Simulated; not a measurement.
# Rb4F15Au4, a composed functional: a self-consistent calculation at fixed positions

Program: an electronic-structure code (development build), plane waves with its own PAW datasets. The cell is a crystal's, with a point defect. It was generated, and needn't be a real material.

## Input

Lengths are in Å, energies in eV and positions fractional. Keys for the starting density, mixing and convergence are left out.

```yaml
crystal:
  lattice:
    - [-3.052474, 9.137711, 5.838952]
    - [6.095442, -0.002354, -0.001275]
    - [3.047767, 3.047657, -5.844149]
  atoms:
    - { symbol: Rb, position: [0.136653, 0.245636, 0.633984] }
    - { symbol: Rb, position: [0.62158, 0.229201, 0.112866] }
    - { symbol: Rb, position: [0.381287, 0.75353, 0.883787] }
    - { symbol: Rb, position: [0.880232, 0.758491, 0.375736] }
    - { symbol: F, position: [0.369398, 0.269346, 0.17349] }
    - { symbol: F, position: [0.883498, 0.290579, 0.651123] }
    - { symbol: F, position: [0.146038, 0.429063, 0.900606] }
    - { symbol: F, position: [0.649298, 0.45608, 0.408711] }
    - { symbol: F, position: [0.728731, 0.977196, 0.480462] }
    - { symbol: F, position: [0.467669, 0.76688, 0.247179] }
    - { symbol: F, position: [0.983194, 0.803812, 0.747719] }
    - { symbol: F, position: [0.351406, 0.533117, 0.606335] }
    - { symbol: F, position: [0.859889, 0.561077, 0.097987] }
    - { symbol: F, position: [0.103855, 0.727887, 0.32224] }
    - { symbol: F, position: [0.611467, 0.709488, 0.8411] }
    - { symbol: F, position: [0.023453, 0.235884, 0.249817] }
    - { symbol: F, position: [0.509211, 0.216045, 0.752018] }
    - { symbol: F, position: [0.276194, 0.059205, 0.515329] }
    - { symbol: F, position: [0.782769, 0.05386, 0.999461] }
    - { symbol: Au, position: [0.246062, 0.985091, 0.269718] }
    - { symbol: Au, position: [0.755398, 0.017912, 0.740427] }
    - { symbol: Au, position: [0.9992, 0.51727, 0.973305] }
    - { symbol: Au, position: [0.506483, 0.510238, 0.496952] }
kpoints:
  mp_grid: { grid: [2, 4, 3], shift: [0.0, 0.0, 0.0] }
magnetization:
  spin_polarized: false
scf:
  occupations: { method: fermi_dirac }
  lower_state_search: "off"
hamiltonian:
  pseudopotentials: { kind: paw }
  xc: { exchange: { pbe: 0.59, b88: 0.41 }, correlation: vwn5 }
basis:
  ecutwfc: 420
```

## Result

- Free energy: -78574.2357 eV per cell, -3416.2711 eV per atom (its zero depends on the PAW datasets)
- Energy extrapolated to zero smearing: -78574.1369 eV per cell
- Valence electrons: 217
- k-points at the start of the run: 14
- Spin: not polarised

Electrons near each atom are the smooth valence density's integral over a sphere (radii in Å: Rb 1.40, F 0.96, Au 1.40). The spheres may overlap, only waves up to 11 Å⁻¹ are summed, and the values aren't ionic charges.

| Atom | Electrons |
|---|---|
| Rb 1 | 7.51 |
| Rb 2 | 7.49 |
| Rb 3 | 7.49 |
| Rb 4 | 7.50 |
| F 5 | 6.77 |
| F 6 | 6.76 |
| F 7 | 6.65 |
| F 8 | 6.67 |
| F 9 | 6.70 |
| F 10 | 6.74 |
| F 11 | 6.77 |
| F 12 | 6.65 |
| F 13 | 6.64 |
| F 14 | 6.76 |
| F 15 | 6.66 |
| F 16 | 6.66 |
| F 17 | 6.71 |
| F 18 | 6.71 |
| F 19 | 6.71 |
| Au 20 | 18.23 |
| Au 21 | 18.16 |
| Au 22 | 17.95 |
| Au 23 | 17.98 |

Long-wave Fourier components of the smooth valence density, as its integral over the cell times exp(-iG·r), in electrons:

| h k l | d, Å | Re | Im |
|---|---|---|---|
| 1 0 0 | 10.801 | 0.91 | 5.47 |
| 0 0 1 | 6.566 | -9.04 | 2.33 |
| 1 0 -1 | 5.842 | 47.4 | 4.86 |
| 1 -1 -1 | 5.405 | 1.44 | 7.39 |
| 1 0 1 | 5.404 | 0.33 | 7.25 |
| 0 1 0 | 5.403 | -4.60 | -2.24 |
| 2 0 0 | 5.401 | 3.15 | 3.92 |
| 1 -1 0 | 5.311 | 1.33 | 4.70 |
| 0 1 1 | 5.308 | -2.42 | -1.72 |
| 2 -1 -1 | 4.467 | 10.2 | 0.35 |
| 1 1 0 | 4.464 | -0.21 | 5.81 |
| 2 0 -1 | 4.362 | 10.6 | 0.01 |
| 2 -1 0 | 4.311 | -53.1 | -6.17 |
| 1 1 1 | 4.308 | -62.8 | 6.79 |

This state isn't known to be the ground state.
